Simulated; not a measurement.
# Pd3Sn, r2SCAN with spin-orbit coupling: a self-consistent calculation at fixed positions

Program: an electronic-structure code (development build), plane waves with its own PAW datasets. The cell is strained, with displaced atoms. It was generated, and needn't be a real material.

## Input

Lengths are in Å, energies in eV and positions fractional. Keys for the starting density, mixing and convergence are left out.

```yaml
crystal:
  lattice:
    - [4.072174, -0.011081, -0.018263]
    - [-0.011081, 4.054986, -0.031429]
    - [-0.018263, -0.031429, 4.040865]
  atoms:
    - { symbol: Pd, position: [0.462289, 0.508707, 0.007503], spin: 1, spin_axis: [-0.00452, -0.00778, 0.99996] }
    - { symbol: Pd, position: [0.998505, 0.519959, 0.518618], spin: 1, spin_axis: [-0.00452, -0.00778, 0.99996] }
    - { symbol: Pd, position: [0.503899, 0.992269, 0.500864], spin: 1, spin_axis: [-0.00452, -0.00778, 0.99996] }
    - { symbol: Sn, position: [0.99314, 0.987548, 0.030703] }
kpoints:
  mp_grid: { grid: [5, 5, 5], shift: [0.0, 0.5, 0.0] }
magnetization:
  noncollinear: true
  spin_orbit: true
scf:
  occupations: { method: fermi_dirac, width: 0.0945 }
hamiltonian:
  pseudopotentials: { kind: paw_fr }
  xc: r2scan
basis:
  ecutwfc: 500
```

## Result

- Free energy: -26965.6898 eV per cell, -6741.4224 eV per atom (its zero depends on the PAW datasets)
- Energy extrapolated to zero smearing: -26965.6752 eV per cell
- Valence electrons: 68
- k-points at the start of the run: 125
- Spin: spinor wavefunctions, with every site's spin moment under 0.01 μB

Electrons near each atom are the smooth valence density's integral over a sphere (radii in Å: Pd 1.40, Sn 1.40). The spheres may overlap, only waves up to 11 Å⁻¹ are summed, and the values aren't ionic charges.

| Atom | Electrons |
|---|---|
| Pd 1 | 17.36 |
| Pd 2 | 17.36 |
| Pd 3 | 17.35 |
| Sn 4 | 12.30 |

Long-wave Fourier components of the smooth valence density, as the integral over the cell of the density times exp(-iG·r), in electrons:

| h k l | d, Å | Re | Im |
|---|---|---|---|
| 1 0 0 | 4.072 | -3.66 | -2.41 |
| 0 1 0 | 4.055 | -3.96 | 4.02 |
| 0 0 1 | 4.040 | -4.15 | -0.88 |
| 0 1 -1 | 2.885 | -3.73 | 1.49 |
| 1 0 -1 | 2.881 | -3.12 | -3.00 |
| 1 -1 0 | 2.881 | -3.81 | 2.29 |
| 1 1 0 | 2.865 | -3.61 | 4.04 |
| 1 0 1 | 2.855 | -3.26 | -2.42 |
| 0 1 1 | 2.840 | -3.74 | -2.92 |
| 1 1 -1 | 2.357 | 33.5 | 4.34 |
| 1 -1 1 | 2.351 | 33.5 | 0.26 |
| 1 -1 -1 | 2.341 | 32.9 | 5.71 |
| 1 1 1 | 2.318 | 33.0 | -1.15 |
| 2 0 0 | 2.036 | 27.3 | 3.71 |

This state isn't known to be the ground state.
